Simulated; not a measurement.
# As6V8Se, r2SCAN: a self-consistent calculation at fixed positions

Program: an electronic-structure code (development build), plane waves with its own PAW datasets. The cell is a crystal's, with a point defect. It was generated, and needn't be a real material.

## Input

Lengths are in Å, energies in eV and positions fractional. Keys for the starting density, mixing and convergence are left out.

```yaml
crystal:
  lattice:
    - [0.035334, 3.517902, -0.012659]
    - [6.943625, -1.687481, -0.006859]
    - [1.726999, 0.05141, -9.165133]
  atoms:
    - { symbol: As, position: [0.10325, 0.133232, 0.747915] }
    - { symbol: As, position: [0.959756, 0.845712, 0.264225] }
    - { symbol: V, position: [0.011546, 0.004951, 0.026441] }
    - { symbol: As, position: [0.811685, 0.630117, 0.658998] }
    - { symbol: As, position: [0.136402, 0.365426, 0.344306] }
    - { symbol: V, position: [0.021051, 0.997605, 0.505288] }
    - { symbol: V, position: [0.423817, 0.866956, 0.713902] }
    - { symbol: V, position: [0.580512, 0.130248, 0.26611] }
    - { symbol: V, position: [0.228519, 0.440733, 0.817321] }
    - { symbol: V, position: [0.808177, 0.526038, 0.171345] }
    - { symbol: As, position: [0.392729, 0.731684, 0.994335] }
    - { symbol: As, position: [0.643223, 0.276347, 0.005443] }
    - { symbol: V, position: [0.613128, 0.308892, 0.556962] }
    - { symbol: V, position: [0.335678, 0.691776, 0.429213] }
    - { symbol: Se, position: [0.579326, 0.158538, 0.843873] }
kpoints:
  mp_grid: { grid: [5, 3, 2], shift: [0.0, 0.0, 0.5] }
magnetization:
  spin_polarized: false
scf:
  occupations: { method: fermi_dirac }
  lower_state_search: "off"
hamiltonian:
  pseudopotentials: { kind: paw }
  xc: r2scan
total_charge: -2
basis:
  ecutwfc: 500
```

## Result

- Free energy: -57960.0753 eV per cell, -3864.0050 eV per atom (its zero depends on the PAW datasets)
- Energy extrapolated to zero smearing: -57959.8081 eV per cell
- Valence electrons: 212
- k-points at the start of the run: 15
- Spin: not polarised

Electrons near each atom are the smooth valence density's integral over a sphere (radii in Å: As 1.40, V 1.40, Se 1.40). The spheres may overlap, only waves up to 11 Å⁻¹ are summed, and the values aren't ionic charges.

| Atom | Electrons |
|---|---|
| As 1 | 15.98 |
| As 2 | 14.74 |
| V 3 | 12.72 |
| As 4 | 14.60 |
| As 5 | 14.66 |
| V 6 | 12.34 |
| V 7 | 12.56 |
| V 8 | 12.37 |
| V 9 | 12.63 |
| V 10 | 12.44 |
| As 11 | 14.37 |
| As 12 | 15.60 |
| V 13 | 12.34 |
| V 14 | 12.32 |
| Se 15 | 17.66 |

Long-wave Fourier components of the smooth valence density, as its integral over the cell times exp(-iG·r), in electrons:

| h k l | d, Å | Re | Im |
|---|---|---|---|
| 0 0 1 | 9.162 | 3.87 | 10.3 |
| 0 1 0 | 6.838 | 11.0 | -13.6 |
| 0 1 1 | 6.048 | 15.3 | -2.93 |
| 0 1 -1 | 5.046 | -5.45 | -14.6 |
| 0 0 2 | 4.581 | -12.2 | 7.98 |
| 0 1 2 | 4.184 | 17.1 | 6.60 |
| 0 1 -2 | 3.514 | -17.2 | 0.91 |
| 1 0 0 | 3.422 | -0.18 | 1.15 |
| 0 2 1 | 3.419 | 14.4 | -10.0 |
| 0 2 0 | 3.419 | -14.3 | -7.23 |
| 1 -1 0 | 3.391 | -6.00 | -11.4 |
| 1 0 1 | 3.264 | -4.09 | -9.35 |
| 1 -1 -1 | 3.222 | -8.22 | -1.15 |
| 1 0 -1 | 3.150 | -20.5 | 22.0 |

This state isn't known to be the ground state.
